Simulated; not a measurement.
# Mo2O4, PBE: a self-consistent calculation at fixed positions

Program: an electronic-structure code (development build), plane waves with its own PAW datasets. The cell is strained, with displaced atoms. It was generated, and needn't be a real material.

## Input

Lengths are in Å, energies in eV and positions fractional. Keys for the starting density, mixing and convergence are left out.

```yaml
crystal:
  lattice:
    - [4.80643, 0.003003, -0.001699]
    - [0.003003, 4.813744, 0.026474]
    - [-0.000986, 0.015367, 2.815945]
  atoms:
    - { symbol: Mo, position: [0.004767, 0.00181, 0.006166] }
    - { symbol: Mo, position: [0.497636, 0.50517, 0.494149] }
    - { symbol: O, position: [0.299719, 0.307281, 0.001342] }
    - { symbol: O, position: [0.190494, 0.808101, 0.518649] }
    - { symbol: O, position: [0.705336, 0.703663, 0.979454] }
    - { symbol: O, position: [0.802905, 0.190513, 0.493025] }
kpoints:
  mp_grid: { grid: [4, 4, 6], shift: [0.0, 0.5, 0.5] }
magnetization:
  spin_polarized: false
scf:
  occupations: { method: fermi_dirac }
  lower_state_search: "off"
hamiltonian:
  pseudopotentials: { kind: paw }
  xc: pbe
basis:
  ecutwfc: 420
```

## Result

- Free energy: -12182.1140 eV per cell, -2030.3523 eV per atom (its zero depends on the PAW datasets)
- Energy extrapolated to zero smearing: -12182.0442 eV per cell
- Valence electrons: 52
- k-points at the start of the run: 48
- Spin: not polarised

Electrons near each atom are the smooth valence density's integral over a sphere (radii in Å: Mo 1.40, O 0.95). The spheres may overlap, only waves up to 11 Å⁻¹ are summed, and the values aren't ionic charges.

| Atom | Electrons |
|---|---|
| Mo 1 | 13.68 |
| Mo 2 | 13.39 |
| O 3 | 5.82 |
| O 4 | 5.86 |
| O 5 | 5.80 |
| O 6 | 5.82 |

Long-wave Fourier components of the smooth valence density, as the integral over the cell of the density times exp(-iG·r), in electrons:

| h k l | d, Å | Re | Im |
|---|---|---|---|
| 0 1 0 | 4.814 | 0.44 | 0.35 |
| 1 0 0 | 4.806 | 0.56 | -0.33 |
| 1 1 0 | 3.403 | 18.8 | 0.12 |
| 1 -1 0 | 3.399 | 19.4 | 0.31 |
| 0 0 1 | 2.816 | 0.00 | 0.30 |
| 0 1 1 | 2.442 | 5.76 | -0.24 |
| 1 0 -1 | 2.430 | 7.04 | -0.12 |
| 1 0 1 | 2.429 | 7.16 | -0.19 |
| 0 1 -1 | 2.419 | 7.79 | -0.15 |
| 0 2 0 | 2.407 | 0.33 | -0.16 |
| 2 0 0 | 2.403 | -0.10 | -0.22 |
| 1 1 1 | 2.177 | -11.9 | -0.47 |
| 1 -1 -1 | 2.177 | 11.3 | 0.01 |
| 1 1 -1 | 2.162 | -12.2 | 0.48 |

This state isn't known to be the ground state.
